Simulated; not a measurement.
# P2Pd2Sr, r2SCAN with spin-orbit coupling: a self-consistent calculation at fixed positions

Program: an electronic-structure code (development build), plane waves with its own PAW datasets. The cell is strained, with displaced atoms. It was generated, and needn't be a real material.

## Input

Lengths are in Å, energies in eV and positions fractional. Keys for the starting density, mixing and convergence are left out.

```yaml
crystal:
  lattice:
    - [-0.000772, 4.217222, 0.061842]
    - [4.286284, -0.000772, -0.01613]
    - [2.161238, 2.037364, -4.8448]
  atoms:
    - { symbol: P, position: [0.387006, 0.398199, 0.225363] }
    - { symbol: P, position: [0.626945, 0.611256, 0.772504] }
    - { symbol: Pd, position: [0.76002, 0.244302, 0.498] }
    - { symbol: Pd, position: [0.249258, 0.743705, 0.51139] }
    - { symbol: Sr, position: [0.986946, 0.983985, 0.007369] }
kpoints:
  mp_grid: { grid: [5, 5, 4], shift: [0.5, 0.5, 0.5] }
magnetization:
  noncollinear: true
  spin_orbit: true
scf:
  occupations: { method: fermi_dirac, width: 0.0281 }
hamiltonian:
  pseudopotentials: { kind: paw_fr }
  xc: r2scan
basis:
  ecutwfc: 500
```

## Result

- Free energy: -19030.0195 eV per cell, -3806.0039 eV per atom (its zero depends on the PAW datasets)
- Energy extrapolated to zero smearing: -19030.0168 eV per cell
- Valence electrons: 56
- k-points at the start of the run: 50
- Spin: spinor wavefunctions, with every site's spin moment under 0.01 μB

Electrons near each atom are the smooth valence density's integral over a sphere (radii in Å: P 1.39, Pd 1.40, Sr 1.40). The spheres may overlap, only waves up to 11 Å⁻¹ are summed, and the values aren't ionic charges.

| Atom | Electrons |
|---|---|
| P 1 | 4.81 |
| P 2 | 4.85 |
| Pd 3 | 17.46 |
| Pd 4 | 17.47 |
| Sr 5 | 8.13 |

Long-wave Fourier components of the smooth valence density, as the integral over the cell of the density times exp(-iG·r), in electrons:

| h k l | d, Å | Re | Im |
|---|---|---|---|
| 0 0 1 | 4.866 | -22.1 | 0.57 |
| 0 1 1 | 3.934 | 0.92 | 0.43 |
| 0 1 0 | 3.912 | 1.66 | 0.74 |
| 1 0 0 | 3.910 | 2.98 | 0.65 |
| 1 0 1 | 3.828 | 1.98 | 0.37 |
| 1 -1 0 | 3.006 | -15.2 | 1.44 |
| 1 1 1 | 3.005 | -15.4 | 0.88 |
| 1 0 -1 | 2.608 | 3.59 | 0.41 |
| 0 1 2 | 2.596 | 6.84 | -0.02 |
| 1 -1 -1 | 2.588 | 24.4 | -0.66 |
| 0 1 -1 | 2.577 | 5.75 | 0.57 |
| 1 1 0 | 2.575 | 24.4 | 0.83 |
| 1 1 2 | 2.539 | 24.0 | -0.71 |
| 1 0 2 | 2.535 | 3.71 | 0.02 |

This state isn't known to be the ground state.
